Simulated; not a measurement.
# Tl2B2Se3Rb, a composed functional: a self-consistent calculation at fixed positions

Program: an electronic-structure code (development build), plane waves with its own PAW datasets. The cell is a crystal's, with a point defect. It was generated, and needn't be a real material.

## Input

Lengths are in Å, energies in eV and positions fractional. Keys for the starting density, mixing and convergence are left out.

```yaml
crystal:
  lattice:
    - [-0.069978, 0.186644, 6.480877]
    - [3.940244, -3.962588, 3.079415]
    - [4.089336, 4.041702, -3.167234]
  atoms:
    - { symbol: Tl, position: [0.268713, 0.00153, 0.018716] }
    - { symbol: Tl, position: [0.763243, 0.010093, 0.020044] }
    - { symbol: B, position: [0.74483, 0.523391, 0.512397] }
    - { symbol: B, position: [0.273082, 0.475424, 0.50158] }
    - { symbol: Se, position: [0.65995, 0.484153, 0.802616] }
    - { symbol: Se, position: [0.185196, 0.144812, 0.520414] }
    - { symbol: Rb, position: [0.348306, 0.493041, 0.194815] }
    - { symbol: Se, position: [0.832137, 0.789247, 0.494458] }
kpoints:
  mp_grid: { grid: [4, 3, 3], shift: [0.0, 0.0, 0.5] }
magnetization:
  spin_polarized: false
scf:
  occupations: { method: fermi_dirac }
  lower_state_search: "off"
hamiltonian:
  pseudopotentials: { kind: paw }
  xc: { exchange: b88, correlation: lda }
basis:
  ecutwfc: 420
```

## Result

- Free energy: -43360.5607 eV per cell, -5420.0701 eV per atom (its zero depends on the PAW datasets)
- Energy extrapolated to zero smearing: -43360.5081 eV per cell
- Valence electrons: 89
- k-points at the start of the run: 19
- Spin: not polarised

Electrons near each atom are the smooth valence density's integral over a sphere (radii in Å: Tl 1.40, B 1.15, Se 1.40, Rb 1.40). The spheres may overlap, only waves up to 11 Å⁻¹ are summed, and the values aren't ionic charges.

| Atom | Electrons |
|---|---|
| Tl 1 | 11.22 |
| Tl 2 | 11.21 |
| B 3 | 2.44 |
| B 4 | 2.30 |
| Se 5 | 14.94 |
| Se 6 | 14.85 |
| Rb 7 | 7.66 |
| Se 8 | 15.00 |

Long-wave Fourier components of the smooth valence density, as its integral over the cell times exp(-iG·r), in electrons:

| h k l | d, Å | Re | Im |
|---|---|---|---|
| 0 0 1 | 5.789 | -5.12 | 5.85 |
| 0 1 0 | 5.671 | 7.65 | 0.01 |
| 1 0 0 | 5.224 | 0.33 | 5.71 |
| 1 0 -1 | 5.095 | -1.80 | 5.58 |
| 1 1 0 | 4.984 | -4.64 | -8.00 |
| 1 1 -1 | 4.939 | 3.44 | -3.42 |
| 0 1 -1 | 4.090 | 1.96 | 4.57 |
| 0 1 1 | 4.013 | 7.02 | -11.4 |
| 1 0 1 | 3.254 | -24.1 | -0.61 |
| 1 -1 0 | 3.241 | 30.1 | -12.5 |
| 2 1 -1 | 3.236 | 20.8 | 5.25 |
| 1 -1 -1 | 3.191 | -33.8 | 0.52 |
| 1 1 1 | 3.175 | 30.5 | 4.28 |
| 1 0 -2 | 3.161 | 27.1 | -2.26 |

This state isn't known to be the ground state.
